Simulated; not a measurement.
# HoNaS2, HSE06: a self-consistent calculation at fixed positions

Program: an electronic-structure code (development build), plane waves with its own PAW datasets. The cell is a known structure type with other elements put in, at an estimated volume. It was generated, and needn't be a real material.

## Input

Lengths are in Å, energies in eV and positions fractional. Keys for the starting density, mixing and convergence are left out.

```yaml
crystal:
  lattice:
    - [3.955278, 0.0, 0.0]
    - [-1.977639, 3.425374, 0.0]
    - [-1.977639, 1.141791, 6.613765]
  atoms:
    - { symbol: Ho, position: [0.5, 0.5, 0.5], spin: 4.0 }
    - { symbol: Na, position: [0.0, 0.0, 0.0] }
    - { symbol: S, position: [0.2426, 0.7574, 0.7278] }
    - { symbol: S, position: [0.7574, 0.2426, 0.2722] }
kpoints:
  mp_grid: { grid: [3, 3, 2], shift: [0, 0, 0] }
magnetization:
  spin_polarized: true
scf:
  occupations: { method: cold, width: 0.0671 }
hamiltonian:
  pseudopotentials: { kind: paw }
  xc: hse06
basis:
  ecutwfc: 420
```

## Result

The hybrid ran on the mesh above. Its free energy and density were then corrected to a 5×5×3 mesh, by adding the change that a PBE run showed between the two meshes.

- Free energy: -14619.6213 eV per cell, -3654.9053 eV per atom (its zero depends on the PAW datasets)
- Valence electrons: 42
- Spin: collinear
- Total spin moment of the cell: about 4.0 μB

Electrons near each atom are the smooth valence density's integral over a sphere (radii in Å: Ho 1.40, Na 1.40, S 1.32). The spheres may overlap, only waves up to 11 Å⁻¹ are summed, and the values aren't ionic charges. The spin moments are the program's own, from other spheres that don't overlap.

| Atom | Electrons | Spin moment, μB |
|---|---|---|
| Ho 1 | 18.70 | 3.99 |
| Na 2 | 8.25 | 0.00 |
| S 3 | 5.44 | -0.01 |
| S 4 | 5.44 | -0.01 |

Long-wave Fourier components of the smooth valence density, as its integral over the cell times exp(-iG·r), in electrons:

| h k l | d, Å | Re | Im |
|---|---|---|---|
| 0 0 1 | 6.614 | -11.8 | 0.00 |
| 0 1 0 | 3.375 | -7.10 | 0.00 |
| 1 -1 -1 | 3.375 | -7.10 | 0.00 |
| 1 0 0 | 3.375 | -7.10 | 0.00 |
| 0 0 2 | 3.307 | 15.1 | 0.00 |
| 0 1 1 | 3.238 | 14.8 | 0.00 |
| 1 0 -1 | 3.238 | 14.8 | 0.00 |
| 1 -1 0 | 3.238 | 14.8 | 0.00 |
| 0 1 -1 | 2.819 | 24.0 | 0.00 |
| 1 -1 -2 | 2.819 | 24.0 | 0.00 |
| 1 0 1 | 2.819 | 24.0 | 0.00 |
| 0 1 2 | 2.593 | -4.79 | 0.00 |
| 1 0 -2 | 2.593 | -4.78 | 0.00 |
| 1 -1 1 | 2.593 | -4.78 | 0.00 |

This state isn't known to be the ground state. A hybrid can settle in a wrong state on a partly filled d or f shell, so these values are doubtful.
